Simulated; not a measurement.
# O, PBE: a self-consistent calculation at fixed positions

Program: an electronic-structure code (development build), plane waves with its own PAW datasets. The system is an isolated atom, molecule or cluster in a periodic box.

## Input

Lengths are in Å, energies in eV and positions fractional. Keys for the starting density, mixing and convergence are left out.

```yaml
crystal:
  lattice:
    - [8.606924, 0.0, 0.0]
    - [0.0, 9.419373, 0.0]
    - [0.0, 0.0, 7.861607]
  atoms:
    - { symbol: O, position: [0.359923, 0.791865, 0.997814] }
kpoints:
  mp_grid: { grid: [1, 1, 1], shift: [0.0, 0.0, 0.0] }
magnetization:
  spin_polarized: false
scf:
  occupations: { method: fermi_dirac }
  lower_state_search: "off"
hamiltonian:
  pseudopotentials: { kind: paw }
  xc: pbe
basis:
  ecutwfc: 420
```

## Result

- Free energy: -560.3389 eV per cell, -560.3389 eV per atom (its zero depends on the PAW datasets)
- Energy extrapolated to zero smearing: -560.1479 eV per cell
- Valence electrons: 6
- k-points at the start of the run: 1
- Spin: not polarised

Electrons near each atom are the smooth valence density's integral over a sphere (radii in Å: O 0.95). The spheres may overlap, only waves up to 11 Å⁻¹ are summed, and the values aren't ionic charges.

| Atom | Electrons |
|---|---|
| O 1 | 5.00 |

Long-wave Fourier components of the smooth valence density, as its integral over the cell times exp(-iG·r), in electrons:

| h k l | d, Å | Re | Im |
|---|---|---|---|
| 0 1 0 | 9.419 | 1.50 | 5.56 |
| 1 0 0 | 8.607 | -3.64 | -4.41 |
| 0 0 1 | 7.862 | 5.66 | 0.08 |
| 1 1 0 | 6.354 | 3.18 | -4.48 |
| 1 -1 0 | 6.354 | -5.00 | 2.28 |
| 0 1 1 | 6.036 | 1.34 | 5.28 |
| 0 1 -1 | 6.036 | 1.49 | 5.24 |
| 1 0 1 | 5.805 | -3.39 | -4.22 |
| 1 0 -1 | 5.805 | -3.50 | -4.12 |
| 1 1 1 | 4.942 | 3.07 | -4.20 |
| 1 1 -1 | 4.942 | 2.95 | -4.29 |
| 1 -1 1 | 4.942 | -4.77 | 2.09 |
| 1 -1 -1 | 4.942 | -4.71 | 2.22 |
| 0 2 0 | 4.710 | -4.44 | 2.58 |

This state isn't known to be the ground state.
